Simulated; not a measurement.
# Ba2CoO6W, PBEsol +U: a self-consistent calculation at fixed positions

Program: an electronic-structure code (development build), plane waves with its own PAW datasets. The cell is strained, with displaced atoms. It was generated, and needn't be a real material.

## Input

Lengths are in Å, energies in eV and positions fractional. Keys for the starting density, mixing and convergence are left out.

```yaml
crystal:
  lattice:
    - [-0.045576, 4.058698, 4.066089]
    - [4.021845, -0.050758, 4.071271]
    - [3.94466, 3.986695, 0.026427]
  symmetry: { detect: false, time_reversal: true }
  atoms:
    - { symbol: Ba, position: [0.261447, 0.19266, 0.266193] }
    - { symbol: Ba, position: [0.767592, 0.717135, 0.76512] }
    - { symbol: Co, position: [0.970141, 0.009401, 0.021914], spin: 3.0 }
    - { symbol: O, position: [0.771349, 0.267781, 0.239973] }
    - { symbol: O, position: [0.195277, 0.763802, 0.285194] }
    - { symbol: O, position: [0.269379, 0.775634, 0.68008] }
    - { symbol: O, position: [0.734712, 0.249438, 0.728896] }
    - { symbol: O, position: [0.282215, 0.263634, 0.707101] }
    - { symbol: O, position: [0.68341, 0.753914, 0.260378] }
    - { symbol: W, position: [0.481408, 0.498278, 0.502258], spin: 1.0 }
kpoints:
  mp_grid: { grid: [4, 4, 4], shift: [0.0, 0.0, 0.0] }
magnetization:
  spin_polarized: true
scf:
  occupations: { method: tetrahedron }
  lower_state_search: "off"
hamiltonian:
  pseudopotentials: { kind: paw }
  xc: pbesol
  hubbard:
    projectors: all-electron-ortho-atomic
    sites: [{ l: d, u: 6.48, j: 0.89, site: 2 }]
basis:
  ecutwfc: 420
```

## Result

- Free energy: -30445.6119 eV per cell, -3044.5612 eV per atom (its zero depends on the PAW datasets)
- Valence electrons: 87
- k-points at the start of the run: 36
- Spin: collinear
- Total spin moment of the cell: about 3.0 μB

Electrons near each atom are the smooth valence density's integral over a sphere (radii in Å: Ba 1.40, Co 1.39, O 0.95, W 1.40). The spheres may overlap, only waves up to 11 Å⁻¹ are summed, and the values aren't ionic charges. The spin moments are the program's own, from other spheres that don't overlap.

| Atom | Electrons | Spin moment, μB |
|---|---|---|
| Ba 1 | 7.50 | 0.00 |
| Ba 2 | 7.43 | 0.00 |
| Co 3 | 16.46 | 2.52 |
| O 4 | 5.74 | 0.04 |
| O 5 | 5.72 | 0.03 |
| O 6 | 5.77 | 0.02 |
| O 7 | 5.70 | 0.02 |
| O 8 | 5.82 | 0.02 |
| O 9 | 5.79 | 0.03 |
| W 10 | 13.89 | 0.01 |

Eigenvalues of the Hubbard occupation matrices (spin up; spin down):

- Co 3 3d: 0.99 0.99 0.99 1.00 1.00; 0.05 0.08 0.13 0.99 0.99

Long-wave Fourier components of the smooth valence density, as its integral over the cell times exp(-iG·r), in electrons:

| h k l | d, Å | Re | Im |
|---|---|---|---|
| 0 1 0 | 4.712 | 5.72 | -0.72 |
| 1 0 0 | 4.704 | 2.55 | 1.48 |
| 1 1 1 | 4.633 | -1.36 | -1.76 |
| 0 0 1 | 4.593 | -1.35 | -2.56 |
| 1 1 0 | 4.055 | 23.1 | -0.46 |
| 1 0 1 | 4.047 | 22.6 | 5.25 |
| 0 1 1 | 4.005 | 22.7 | -6.27 |
| 1 -1 0 | 2.891 | 15.7 | 0.41 |
| 2 1 1 | 2.872 | 17.7 | -2.59 |
| 1 2 1 | 2.861 | 16.1 | 3.51 |
| 0 1 -1 | 2.857 | 15.4 | 1.54 |
| 1 0 -1 | 2.838 | 16.6 | 10.1 |
| 1 1 2 | 2.804 | 16.7 | -1.59 |
| 2 0 1 | 2.461 | 2.98 | 0.21 |

This state isn't known to be the ground state.
